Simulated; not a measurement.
# PdNiN6Sr2CsF3Pb, PBE: a self-consistent calculation at fixed positions

Program: an electronic-structure code (development build), plane waves with its own PAW datasets. The cell is a stack of two films. It was generated, and needn't be a real material.

## Input

Lengths are in Å, energies in eV and positions fractional. Keys for the starting density, mixing and convergence are left out.

```yaml
crystal:
  lattice:
    - [5.372306, 0.010276, 0.010563]
    - [0.010276, 5.325961, 0.01754]
    - [0.01812, 0.030088, 9.016341]
  atoms:
    - { symbol: Pd, position: [0.569576, 0.789764, 0.400739] }
    - { symbol: Ni, position: [0.045968, 0.334419, 0.401814] }
    - { symbol: "N", position: [0.298001, 0.623845, 0.408342] }
    - { symbol: "N", position: [0.33749, 0.098354, 0.347687] }
    - { symbol: "N", position: [0.771734, 0.023246, 0.365924] }
    - { symbol: "N", position: [0.769856, 0.558982, 0.393123] }
    - { symbol: "N", position: [0.014146, 0.312684, 0.1485] }
    - { symbol: "N", position: [0.566102, 0.833647, 0.119869] }
    - { symbol: Sr, position: [0.516494, 0.352077, 0.167102] }
    - { symbol: Sr, position: [0.01568, 0.831365, 0.143609] }
    - { symbol: Cs, position: [0.14327, 0.803817, 0.694067] }
    - { symbol: F, position: [0.659259, 0.273666, 0.633262] }
    - { symbol: F, position: [0.142514, 0.341329, 0.871657] }
    - { symbol: F, position: [0.616648, 0.77822, 0.872549] }
    - { symbol: Pb, position: [0.635685, 0.269073, 0.86823] }
kpoints:
  mp_grid: { grid: [4, 4, 2], shift: [0.5, 0.0, 0.0] }
magnetization:
  spin_polarized: false
scf:
  occupations: { method: fermi_dirac }
  lower_state_search: "off"
hamiltonian:
  pseudopotentials: { kind: paw }
  xc: pbe
basis:
  ecutwfc: 420
```

## Result

- Free energy: -42193.9489 eV per cell, -2812.9299 eV per atom (its zero depends on the PAW datasets)
- Energy extrapolated to zero smearing: -42193.7732 eV per cell
- Valence electrons: 130
- k-points at the start of the run: 16
- Spin: not polarised

Electrons near each atom are the smooth valence density's integral over a sphere (radii in Å: Pd 1.40, Ni 1.38, N 1.02, Sr 1.40, Cs 1.40, F 0.96, Pb 1.40). The spheres may overlap, only waves up to 11 Å⁻¹ are summed, and the values aren't ionic charges.

| Atom | Electrons |
|---|---|
| Pd 1 | 19.41 |
| Ni 2 | 17.67 |
| N 3 | 4.90 |
| N 4 | 4.55 |
| N 5 | 4.90 |
| N 6 | 5.11 |
| N 7 | 4.45 |
| N 8 | 4.44 |
| Sr 9 | 8.27 |
| Sr 10 | 8.13 |
| Cs 11 | 6.71 |
| F 12 | 6.65 |
| F 13 | 6.62 |
| F 14 | 6.61 |
| Pb 15 | 11.86 |

Long-wave Fourier components of the smooth valence density, as its integral over the cell times exp(-iG·r), in electrons:

| h k l | d, Å | Re | Im |
|---|---|---|---|
| 0 0 1 | 9.016 | -14.4 | -23.5 |
| 1 0 0 | 5.372 | -8.27 | 12.3 |
| 0 1 0 | 5.326 | -6.71 | -8.20 |
| 1 0 1 | 4.623 | -6.05 | -2.64 |
| 1 0 -1 | 4.607 | -0.92 | 5.97 |
| 0 1 1 | 4.599 | 8.97 | -4.97 |
| 0 1 -1 | 4.572 | -3.83 | -4.47 |
| 0 0 2 | 4.508 | -1.48 | 36.4 |
| 1 1 0 | 3.789 | -11.5 | -11.7 |
| 1 -1 0 | 3.775 | -5.76 | 20.8 |
| 1 1 1 | 3.503 | -3.60 | 29.8 |
| 1 -1 -1 | 3.485 | -8.45 | -7.38 |
| 1 1 -1 | 3.484 | 19.6 | -0.04 |
| 1 -1 1 | 3.480 | 21.4 | -23.3 |

This state isn't known to be the ground state.
